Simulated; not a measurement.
# Pd2In2Sm2, PBE: a self-consistent calculation at fixed positions

Program: an electronic-structure code (development build), plane waves with its own PAW datasets. The cell is a known structure type with other elements put in, then strained and with its atoms displaced. It was generated, and needn't be a real material.

## Input

Lengths are in Å, energies in eV and positions fractional. Keys for the starting density, mixing and convergence are left out.

```yaml
crystal:
  lattice:
    - [-0.029553, 4.206288, -0.122524]
    - [4.357088, -0.029553, 0.145396]
    - [1.887484, 2.321191, -7.819363]
  atoms:
    - { symbol: Pd, position: [0.444951, 0.922187, 0.994738] }
    - { symbol: Pd, position: [0.953885, 0.473193, 0.021441] }
    - { symbol: In, position: [0.106587, 0.122114, 0.739214] }
    - { symbol: In, position: [0.884603, 0.80636, 0.259752] }
    - { symbol: Sm, position: [0.262494, 0.412893, 0.402379] }
    - { symbol: Sm, position: [0.702509, 0.67388, 0.639078] }
kpoints:
  mp_grid: { grid: [5, 4, 3], shift: [0.0, 0.0, 0.0] }
magnetization:
  spin_polarized: false
scf:
  occupations: { method: fermi_dirac }
  lower_state_search: "off"
hamiltonian:
  pseudopotentials: { kind: paw }
  xc: pbe
basis:
  ecutwfc: 420
```

## Result

- Free energy: -41621.8713 eV per cell, -6936.9786 eV per atom (its zero depends on the PAW datasets)
- Energy extrapolated to zero smearing: -41621.1247 eV per cell
- Valence electrons: 94
- k-points at the start of the run: 31
- Spin: not polarised

Electrons near each atom are the smooth valence density's integral over a sphere (radii in Å: Pd 1.40, In 1.40, Sm 1.40). The spheres may overlap, only waves up to 11 Å⁻¹ are summed, and the values aren't ionic charges.

| Atom | Electrons |
|---|---|
| Pd 1 | 17.14 |
| Pd 2 | 17.11 |
| In 3 | 11.66 |
| In 4 | 11.72 |
| Sm 5 | 13.90 |
| Sm 6 | 13.80 |

Long-wave Fourier components of the smooth valence density, as its integral over the cell times exp(-iG·r), in electrons:

| h k l | d, Å | Re | Im |
|---|---|---|---|
| 0 0 1 | 7.807 | 11.0 | 1.04 |
| 0 1 0 | 4.265 | -6.17 | 10.9 |
| 0 1 1 | 4.118 | 13.1 | 9.97 |
| 1 0 1 | 4.117 | 0.28 | -2.48 |
| 1 0 0 | 3.998 | 10.5 | -0.82 |
| 0 0 2 | 3.904 | 10.7 | -3.42 |
| 0 1 -1 | 3.455 | 4.14 | -4.25 |
| 1 0 2 | 3.366 | 5.24 | -8.11 |
| 0 1 2 | 3.231 | -1.45 | -0.99 |
| 1 0 -1 | 3.180 | 2.64 | 4.45 |
| 1 -1 0 | 3.038 | 4.63 | 2.83 |
| 1 1 1 | 3.005 | 12.2 | -13.7 |
| 1 -1 1 | 2.921 | -32.1 | 1.33 |
| 1 1 0 | 2.810 | -28.4 | -11.9 |

This state isn't known to be the ground state.
